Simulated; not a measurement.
# Zr4P4, PBE: a self-consistent calculation at fixed positions

Program: an electronic-structure code (development build), plane waves with its own PAW datasets. The cell is a known structure type with other elements put in, then strained and with its atoms displaced. It was generated, and needn't be a real material.

## Input

Lengths are in Å, energies in eV and positions fractional. Keys for the starting density, mixing and convergence are left out.

```yaml
crystal:
  lattice:
    - [1.824864, 3.22395, -0.013309]
    - [-1.837836, 3.23144, 0.041624]
    - [-0.18581, 0.055295, 12.145964]
  atoms:
    - { symbol: Zr, position: [0.321773, 0.338324, 0.116042] }
    - { symbol: Zr, position: [0.666381, 0.668314, 0.615633] }
    - { symbol: Zr, position: [0.340599, 0.323846, 0.386269] }
    - { symbol: Zr, position: [0.66785, 0.657253, 0.886201] }
    - { symbol: P, position: [0.991135, 0.011283, 0.000539] }
    - { symbol: P, position: [0.003317, 0.007659, 0.500371] }
    - { symbol: P, position: [0.666088, 0.671828, 0.249139] }
    - { symbol: P, position: [0.332487, 0.342002, 0.748218] }
kpoints:
  mp_grid: { grid: [6, 6, 2], shift: [0.5, 0.0, 0.0] }
magnetization:
  spin_polarized: false
scf:
  occupations: { method: cold, width: 0.0281 }
  lower_state_search: "off"
hamiltonian:
  pseudopotentials: { kind: paw }
  xc: pbe
basis:
  ecutwfc: 420
```

## Result

- Free energy: -19769.1563 eV per cell, -2471.1445 eV per atom (its zero depends on the PAW datasets)
- Energy extrapolated to zero smearing: -19769.1563 eV per cell
- Valence electrons: 68
- k-points at the start of the run: 36
- Spin: not polarised

Electrons near each atom are the smooth valence density's integral over a sphere (radii in Å: Zr 1.40, P 1.39). The spheres may overlap, only waves up to 11 Å⁻¹ are summed, and the values aren't ionic charges.

| Atom | Electrons |
|---|---|
| Zr 1 | 10.21 |
| Zr 2 | 10.22 |
| Zr 3 | 10.21 |
| Zr 4 | 10.20 |
| P 5 | 5.10 |
| P 6 | 5.10 |
| P 7 | 4.75 |
| P 8 | 4.75 |

Long-wave Fourier components of the smooth valence density, as its integral over the cell times exp(-iG·r), in electrons:

| h k l | d, Å | Re | Im |
|---|---|---|---|
| 0 0 1 | 12.142 | -0.05 | -0.02 |
| 0 0 2 | 6.071 | 5.01 | -0.25 |
| 0 0 3 | 4.047 | -0.01 | 0.02 |
| 1 1 0 | 3.228 | -10.7 | -0.42 |
| 0 1 0 | 3.190 | -10.7 | -0.41 |
| 1 0 0 | 3.179 | -10.4 | 0.02 |
| 1 1 1 | 3.126 | 10.9 | 0.29 |
| 1 1 -1 | 3.112 | -10.5 | -0.71 |
| 0 1 1 | 3.109 | -11.3 | -0.32 |
| 1 0 -1 | 3.092 | 11.2 | 0.09 |
| 0 1 -1 | 3.062 | 9.89 | 0.52 |
| 1 0 1 | 3.059 | -10.1 | -0.04 |
| 0 0 4 | 3.035 | -15.5 | 0.70 |
| 1 1 2 | 2.860 | 3.53 | 0.19 |

This state isn't known to be the ground state.
